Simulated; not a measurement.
# Bi4O8H4K2N2, PBE: a self-consistent calculation at fixed positions

Program: an electronic-structure code (development build), plane waves with its own PAW datasets. The cell is a stack of two films. It was generated, and needn't be a real material.

## Input

Lengths are in Å, energies in eV and positions fractional. Keys for the starting density, mixing and convergence are left out.

```yaml
crystal:
  lattice:
    - [4.25931, 0.129188, 0.073763]
    - [-1.030461, 6.125338, -0.041307]
    - [0.179755, -0.036126, 11.171103]
  atoms:
    - { symbol: Bi, position: [0.063966, 0.663186, 0.16454] }
    - { symbol: Bi, position: [0.621415, 0.804078, 0.434986] }
    - { symbol: Bi, position: [0.78227, 0.116586, 0.020317] }
    - { symbol: Bi, position: [0.33418, 0.268215, 0.297689] }
    - { symbol: O, position: [0.836133, 0.645559, 0.357576] }
    - { symbol: O, position: [0.452134, 0.863094, 0.249315] }
    - { symbol: O, position: [0.385294, 0.019911, 0.525107] }
    - { symbol: O, position: [0.655849, 0.494771, 0.088661] }
    - { symbol: O, position: [0.048107, 0.387159, 0.177433] }
    - { symbol: O, position: [0.941753, 0.136373, 0.42919] }
    - { symbol: O, position: [0.049138, 0.978584, 0.148898] }
    - { symbol: O, position: [0.288847, 0.516262, 0.448066] }
    - { symbol: H, position: [0.467478, 0.440494, 0.880818] }
    - { symbol: H, position: [0.98063, 0.713069, 0.672384] }
    - { symbol: H, position: [0.399733, 0.717188, 0.664047] }
    - { symbol: H, position: [0.869084, 0.431397, 0.877891] }
    - { symbol: K, position: [0.69499, 0.8503, 0.849601] }
    - { symbol: K, position: [0.178282, 0.282451, 0.686339] }
    - { symbol: "N", position: [0.673253, 0.305576, 0.875481] }
    - { symbol: "N", position: [0.206974, 0.814557, 0.662517] }
kpoints:
  mp_grid: { grid: [4, 3, 2], shift: [0.0, 0.0, 0.0] }
magnetization:
  spin_polarized: false
scf:
  occupations: { method: fermi_dirac }
  lower_state_search: "off"
hamiltonian:
  pseudopotentials: { kind: paw }
  xc: pbe
basis:
  ecutwfc: 420
```

## Result

- Free energy: -58008.3352 eV per cell, -2900.4168 eV per atom (its zero depends on the PAW datasets)
- Energy extrapolated to zero smearing: -58008.2117 eV per cell
- Valence electrons: 140
- k-points at the start of the run: 14
- Spin: not polarised

Electrons near each atom are the smooth valence density's integral over a sphere (radii in Å: Bi 1.40, O 0.95, H 0.66, K 1.40, N 1.02). The spheres may overlap, only waves up to 11 Å⁻¹ are summed, and the values aren't ionic charges.

| Atom | Electrons |
|---|---|
| Bi 1 | 13.68 |
| Bi 2 | 13.83 |
| Bi 3 | 12.94 |
| Bi 4 | 12.74 |
| O 5 | 5.99 |
| O 6 | 5.59 |
| O 7 | 5.46 |
| O 8 | 5.55 |
| O 9 | 6.00 |
| O 10 | 5.47 |
| O 11 | 5.70 |
| O 12 | 5.56 |
| H 13 | 0.64 |
| H 14 | 0.87 |
| H 15 | 0.87 |
| H 16 | 0.90 |
| K 17 | 8.01 |
| K 18 | 7.84 |
| N 19 | 5.04 |
| N 20 | 4.97 |

Long-wave Fourier components of the smooth valence density, as its integral over the cell times exp(-iG·r), in electrons:

| h k l | d, Å | Re | Im |
|---|---|---|---|
| 0 0 1 | 11.166 | -2.31 | -35.1 |
| 0 1 0 | 6.154 | 6.41 | 2.25 |
| 0 0 2 | 5.583 | -1.93 | 1.06 |
| 0 1 -1 | 5.408 | -6.70 | -17.1 |
| 0 1 1 | 5.371 | 2.65 | -2.31 |
| 1 0 0 | 4.220 | 2.87 | 1.76 |
| 0 1 -2 | 4.152 | 10.1 | -4.13 |
| 0 1 2 | 4.118 | 11.6 | 1.15 |
| 1 0 1 | 3.990 | 6.77 | 14.3 |
| 1 0 -1 | 3.907 | 16.3 | 26.4 |
| 1 -1 0 | 3.724 | 3.17 | 11.8 |
| 0 0 3 | 3.722 | -9.08 | -13.0 |
| 1 -1 1 | 3.568 | -14.0 | -8.16 |
| 1 -1 -1 | 3.498 | -6.84 | -4.45 |

This state isn't known to be the ground state.
